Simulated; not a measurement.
# Cr2F4, PBE with spin-orbit coupling: a self-consistent calculation at fixed positions

Program: an electronic-structure code (development build), plane waves with its own PAW datasets. The cell is a known structure type with other elements put in, at an estimated volume. It was generated, and needn't be a real material.

## Input

Lengths are in Å, energies in eV and positions fractional. Keys for the starting density, mixing and convergence are left out.

```yaml
crystal:
  lattice:
    - [4.633206, 0.0, 0.0]
    - [0.0, 4.633206, 0.0]
    - [0.0, 0.0, 3.086571]
  atoms:
    - { symbol: Cr, position: [0.0, 0.0, 0.0], spin: 3, spin_axis: [1.0, 0.0, 0.0] }
    - { symbol: Cr, position: [0.5, 0.5, 0.5], spin: 3, spin_axis: [1.0, 0.0, 0.0] }
    - { symbol: F, position: [0.3035, 0.3035, 0.0] }
    - { symbol: F, position: [0.1965, 0.8035, 0.5] }
    - { symbol: F, position: [0.6965, 0.6965, 0.0] }
    - { symbol: F, position: [0.8035, 0.1965, 0.5] }
kpoints:
  mp_grid: { grid: [4, 4, 6], shift: [0.0, 0.0, 0.0] }
magnetization:
  noncollinear: true
  spin_orbit: true
scf:
  occupations: { method: fermi_dirac }
hamiltonian:
  pseudopotentials: { kind: paw_fr }
  xc: pbe
basis:
  ecutwfc: 420
```

## Result

- Free energy: -9990.2988 eV per cell, -1665.0498 eV per atom (its zero depends on the PAW datasets)
- Energy extrapolated to zero smearing: -9990.2521 eV per cell
- Valence electrons: 56
- k-points at the start of the run: 36
- Spin: spinor wavefunctions
- Total spin moment of the cell: about (8.0, 0.0, 0.0) μB

Electrons near each atom are the smooth valence density's integral over a sphere (radii in Å: Cr 1.40, F 0.96). The spheres may overlap, only waves up to 11 Å⁻¹ are summed, and the values aren't ionic charges. The spin moments are the program's own, under a smooth weight round each atom that overlaps its neighbours', so an atom can show some of a neighbour's spin and they needn't add up to the total.

| Atom | Electrons | Spin moment (x, y, z), μB |
|---|---|---|
| Cr 1 | 13.78 | 3.39, 0.00, 0.00 |
| Cr 2 | 13.78 | 3.39, 0.00, 0.00 |
| F 3 | 6.79 | 0.54, 0.00, 0.00 |
| F 4 | 6.79 | 0.54, 0.00, 0.00 |
| F 5 | 6.79 | 0.54, 0.00, 0.00 |
| F 6 | 6.79 | 0.54, 0.00, 0.00 |

Long-wave Fourier components of the smooth valence density, as the integral over the cell of the density times exp(-iG·r), in electrons:

| h k l | d, Å | Re | Im |
|---|---|---|---|
| 1 1 0 | 3.276 | 22.2 | 0.00 |
| 1 -1 0 | 3.276 | 22.2 | 0.00 |
| 0 1 1 | 2.569 | 10.4 | 0.00 |
| 0 1 -1 | 2.569 | 10.4 | 0.00 |
| 1 0 1 | 2.569 | 10.4 | 0.00 |
| 1 0 -1 | 2.569 | 10.4 | 0.00 |
| 0 2 0 | 2.317 | 1.26 | 0.00 |
| 2 0 0 | 2.317 | 1.26 | 0.00 |
| 1 1 1 | 2.247 | -16.0 | 0.00 |
| 1 1 -1 | 2.247 | -16.0 | 0.00 |
| 1 -1 1 | 2.247 | 16.0 | 0.00 |
| 1 -1 -1 | 2.247 | 16.0 | 0.00 |
| 1 2 0 | 2.072 | 9.79 | 0.00 |
| 1 -2 0 | 2.072 | -9.79 | 0.00 |

This state isn't known to be the ground state.
